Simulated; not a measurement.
# Rh2O6Sr2, r2SCAN: a self-consistent calculation at fixed positions

Program: an electronic-structure code (development build), plane waves with its own PAW datasets. The cell is a known structure type with other elements put in, at an estimated volume. It was generated, and needn't be a real material.

## Input

Lengths are in Å, energies in eV and positions fractional. Keys for the starting density, mixing and convergence are left out.

```yaml
crystal:
  lattice:
    - [0.0, 3.95383191, 3.95383191]
    - [3.95383191, 0.0, 3.95383191]
    - [3.95383191, 3.95383191, 0.0]
  atoms:
    - { symbol: Rh, position: [0.0, 0.0, 0.0], spin: 5.0 }
    - { symbol: Rh, position: [0.5, 0.5, 0.5], spin: 5.0 }
    - { symbol: O, position: [0.75, 0.25, 0.25] }
    - { symbol: O, position: [0.25, 0.75, 0.75] }
    - { symbol: O, position: [0.25, 0.75, 0.25] }
    - { symbol: O, position: [0.75, 0.25, 0.75] }
    - { symbol: O, position: [0.25, 0.25, 0.75] }
    - { symbol: O, position: [0.75, 0.75, 0.25] }
    - { symbol: Sr, position: [0.25, 0.25, 0.25] }
    - { symbol: Sr, position: [0.75, 0.75, 0.75] }
kpoints:
  mp_grid: { grid: [4, 4, 4], shift: [0.0, 0.0, 0.0] }
magnetization:
  spin_polarized: true
scf:
  occupations: { method: gaussian, width: 0.0203 }
hamiltonian:
  pseudopotentials: { kind: paw }
  xc: r2scan
basis:
  ecutwfc: 500
```

## Result

- Free energy: -23354.3658 eV per cell, -2335.4366 eV per atom (its zero depends on the PAW datasets)
- Energy extrapolated to zero smearing: -23354.3637 eV per cell
- Valence electrons: 90
- k-points at the start of the run: 8
- Spin: collinear
- Total spin moment of the cell: about 2.3 μB

Electrons near each atom are the smooth valence density's integral over a sphere (radii in Å: Rh 1.40, O 0.95, Sr 1.40). The spheres may overlap, only waves up to 11 Å⁻¹ are summed, and the values aren't ionic charges. The spin moments are the program's own, from other spheres that don't overlap.

| Atom | Electrons | Spin moment, μB |
|---|---|---|
| Rh 1 | 16.86 | 0.61 |
| Rh 2 | 16.86 | 0.61 |
| O 3 | 5.72 | 0.13 |
| O 4 | 5.72 | 0.13 |
| O 5 | 5.72 | 0.13 |
| O 6 | 5.72 | 0.13 |
| O 7 | 5.72 | 0.13 |
| O 8 | 5.72 | 0.13 |
| Sr 9 | 8.00 | 0.01 |
| Sr 10 | 8.00 | 0.01 |

Long-wave Fourier components of the smooth valence density, as the integral over the cell of the density times exp(-iG·r), in electrons:

| h k l | d, Å | Re | Im |
|---|---|---|---|
| 0 1 1 | 3.954 | 23.2 | 0.00 |
| 1 0 1 | 3.954 | 23.2 | 0.00 |
| 1 1 0 | 3.954 | 23.2 | 0.00 |
| 0 1 -1 | 2.796 | 19.5 | 0.00 |
| 1 0 -1 | 2.796 | 19.5 | 0.00 |
| 1 1 2 | 2.796 | 19.5 | 0.00 |
| 1 2 1 | 2.796 | 19.5 | 0.00 |
| 1 -1 0 | 2.796 | 19.5 | 0.00 |
| 2 1 1 | 2.796 | 19.5 | 0.00 |
| 0 0 2 | 2.283 | -11.6 | 0.00 |
| 0 2 0 | 2.283 | -11.6 | 0.00 |
| 2 0 0 | 2.283 | -11.6 | 0.00 |
| 2 2 2 | 2.283 | -11.6 | 0.00 |
| 0 2 2 | 1.977 | 35.2 | 0.00 |

This state isn't known to be the ground state.
